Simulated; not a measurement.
# Ni4Ta4Si8, r2SCAN: a self-consistent calculation at fixed positions

Program: an electronic-structure code (development build), plane waves with its own PAW datasets. The cell is a known structure type with other elements put in, then strained and with its atoms displaced. It was generated, and needn't be a real material.

## Input

Lengths are in Å, energies in eV and positions fractional. Keys for the starting density, mixing and convergence are left out.

```yaml
crystal:
  lattice:
    - [6.849949, 0.011914, 0.054117]
    - [0.006121, 3.522748, 0.001558]
    - [0.073198, 0.004102, 9.30279]
  atoms:
    - { symbol: Ni, position: [0.014462, 0.279725, 0.624356] }
    - { symbol: Ni, position: [0.470605, 0.815951, 0.143172] }
    - { symbol: Ni, position: [0.467318, 0.233773, 0.904163] }
    - { symbol: Ni, position: [0.97886, 0.732577, 0.377682] }
    - { symbol: Ta, position: [0.118684, 0.184397, 0.112709] }
    - { symbol: Ta, position: [0.365305, 0.772227, 0.635982] }
    - { symbol: Ta, position: [0.628768, 0.183444, 0.364796] }
    - { symbol: Ta, position: [0.869117, 0.73959, 0.860151] }
    - { symbol: Si, position: [0.200465, 0.209047, 0.815013] }
    - { symbol: Si, position: [0.318782, 0.695133, 0.301998] }
    - { symbol: Si, position: [0.650472, 0.270011, 0.672359] }
    - { symbol: Si, position: [0.819017, 0.698972, 0.160379] }
    - { symbol: Si, position: [0.261031, 0.20648, 0.407568] }
    - { symbol: Si, position: [0.286897, 0.749267, 0.917522] }
    - { symbol: Si, position: [0.738621, 0.251298, 0.104065] }
    - { symbol: Si, position: [0.745888, 0.689657, 0.624879] }
kpoints:
  mp_grid: { grid: [3, 5, 2], shift: [0.5, 0.5, 0.5] }
magnetization:
  spin_polarized: false
scf:
  occupations: { method: fermi_dirac }
  lower_state_search: "off"
hamiltonian:
  pseudopotentials: { kind: paw }
  xc: r2scan
basis:
  ecutwfc: 500
```

## Result

- Free energy: -68258.2450 eV per cell, -4266.1403 eV per atom (its zero depends on the PAW datasets)
- Energy extrapolated to zero smearing: -68258.1087 eV per cell
- Valence electrons: 156
- k-points at the start of the run: 15
- Spin: not polarised

Electrons near each atom are the smooth valence density's integral over a sphere (radii in Å: Ni 1.38, Ta 1.40, Si 1.40). The spheres may overlap, only waves up to 11 Å⁻¹ are summed, and the values aren't ionic charges.

| Atom | Electrons |
|---|---|
| Ni 1 | 17.84 |
| Ni 2 | 18.37 |
| Ni 3 | 18.37 |
| Ni 4 | 17.67 |
| Ta 5 | 11.18 |
| Ta 6 | 11.26 |
| Ta 7 | 11.14 |
| Ta 8 | 11.11 |
| Si 9 | 4.76 |
| Si 10 | 5.11 |
| Si 11 | 4.61 |
| Si 12 | 4.65 |
| Si 13 | 4.23 |
| Si 14 | 4.64 |
| Si 15 | 4.61 |
| Si 16 | 4.74 |

Long-wave Fourier components of the smooth valence density, as its integral over the cell times exp(-iG·r), in electrons:

| h k l | d, Å | Re | Im |
|---|---|---|---|
| 0 0 1 | 9.302 | 2.16 | -1.96 |
| 1 0 0 | 6.849 | -0.99 | -5.91 |
| 1 0 1 | 5.557 | -22.6 | -1.54 |
| 1 0 -1 | 5.474 | -28.4 | -9.02 |
| 0 0 2 | 4.651 | -3.37 | -2.19 |
| 1 0 2 | 3.876 | -14.4 | -2.93 |
| 1 0 -2 | 3.820 | 15.1 | -2.27 |
| 0 1 0 | 3.523 | 8.87 | 0.10 |
| 2 0 0 | 3.425 | 44.1 | 12.9 |
| 0 1 1 | 3.295 | 26.6 | -11.7 |
| 0 1 -1 | 3.293 | -12.0 | 3.86 |
| 2 0 1 | 3.230 | -12.4 | 3.31 |
| 2 0 -1 | 3.197 | 11.4 | 10.7 |
| 1 1 0 | 3.137 | -15.0 | -2.50 |

This state isn't known to be the ground state.
